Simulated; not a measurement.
# PtMn3O, PBE0: a self-consistent calculation at fixed positions

Program: an electronic-structure code (development build), plane waves with its own PAW datasets. The cell is a known structure type with other elements put in, then strained and with its atoms displaced. It was generated, and needn't be a real material.

## Input

Lengths are in Å, energies in eV and positions fractional. Keys for the starting density, mixing and convergence are left out.

```yaml
crystal:
  lattice:
    - [3.917915, 0.043756, -0.003527]
    - [0.043756, 4.005236, 0.027359]
    - [-0.003527, 0.027359, 3.934339]
  atoms:
    - { symbol: Pt, position: [0.049409, 0.051996, 0.019393] }
    - { symbol: Mn, position: [0.999841, 0.531316, 0.438505], spin: 4.5 }
    - { symbol: Mn, position: [0.49028, 0.994647, 0.464391], spin: 4.5 }
    - { symbol: Mn, position: [0.462848, 0.515872, 0.020164], spin: 4.5 }
    - { symbol: O, position: [0.516261, 0.483141, 0.489589] }
kpoints:
  mp_grid: { grid: [3, 3, 3], shift: [0, 0, 0] }
magnetization:
  spin_polarized: true
scf:
  occupations: { method: fermi_dirac }
hamiltonian:
  pseudopotentials: { kind: paw }
  xc: pbe0
basis:
  ecutwfc: 420
```

## Result

The hybrid ran on the mesh above. Its free energy and density were then corrected to a 5×5×5 mesh, by adding the change that a PBE run showed between the two meshes.

- Free energy: -24784.6880 eV per cell, -4956.9376 eV per atom (its zero depends on the PAW datasets)
- Valence electrons: 69
- k-points at the start of the run: 14
- Spin: collinear
- Total spin moment of the cell: about 4.1 μB

Electrons near each atom are the smooth valence density's integral over a sphere (radii in Å: Pt 1.40, Mn 1.40, O 0.95). The spheres may overlap, only waves up to 11 Å⁻¹ are summed, and the values aren't ionic charges. The spin moments are the program's own, from other spheres that don't overlap.

| Atom | Electrons | Spin moment, μB |
|---|---|---|
| Pt 1 | 17.29 | 0.10 |
| Mn 2 | 14.81 | -3.54 |
| Mn 3 | 14.73 | 3.62 |
| Mn 4 | 14.92 | 3.42 |
| O 5 | 5.94 | 0.04 |

Long-wave Fourier components of the smooth valence density, as its integral over the cell times exp(-iG·r), in electrons:

| h k l | d, Å | Re | Im |
|---|---|---|---|
| 0 1 0 | 4.004 | -3.79 | -0.95 |
| 0 0 1 | 3.934 | -2.39 | -10.6 |
| 1 0 0 | 3.917 | -3.73 | -7.07 |
| 1 1 0 | 2.832 | 2.60 | -3.78 |
| 0 1 1 | 2.826 | 3.78 | -2.17 |
| 0 1 -1 | 2.787 | 2.73 | -5.72 |
| 1 0 -1 | 2.779 | 5.38 | -3.96 |
| 1 0 1 | 2.773 | 3.81 | -6.44 |
| 1 -1 0 | 2.770 | 3.89 | 0.26 |
| 1 1 1 | 2.307 | 27.3 | -1.37 |
| 1 1 -1 | 2.289 | 27.0 | -7.22 |
| 1 -1 -1 | 2.276 | 28.5 | 2.58 |
| 1 -1 1 | 2.253 | 27.6 | 8.13 |
| 0 2 0 | 2.002 | 30.0 | -7.09 |

This state isn't known to be the ground state.
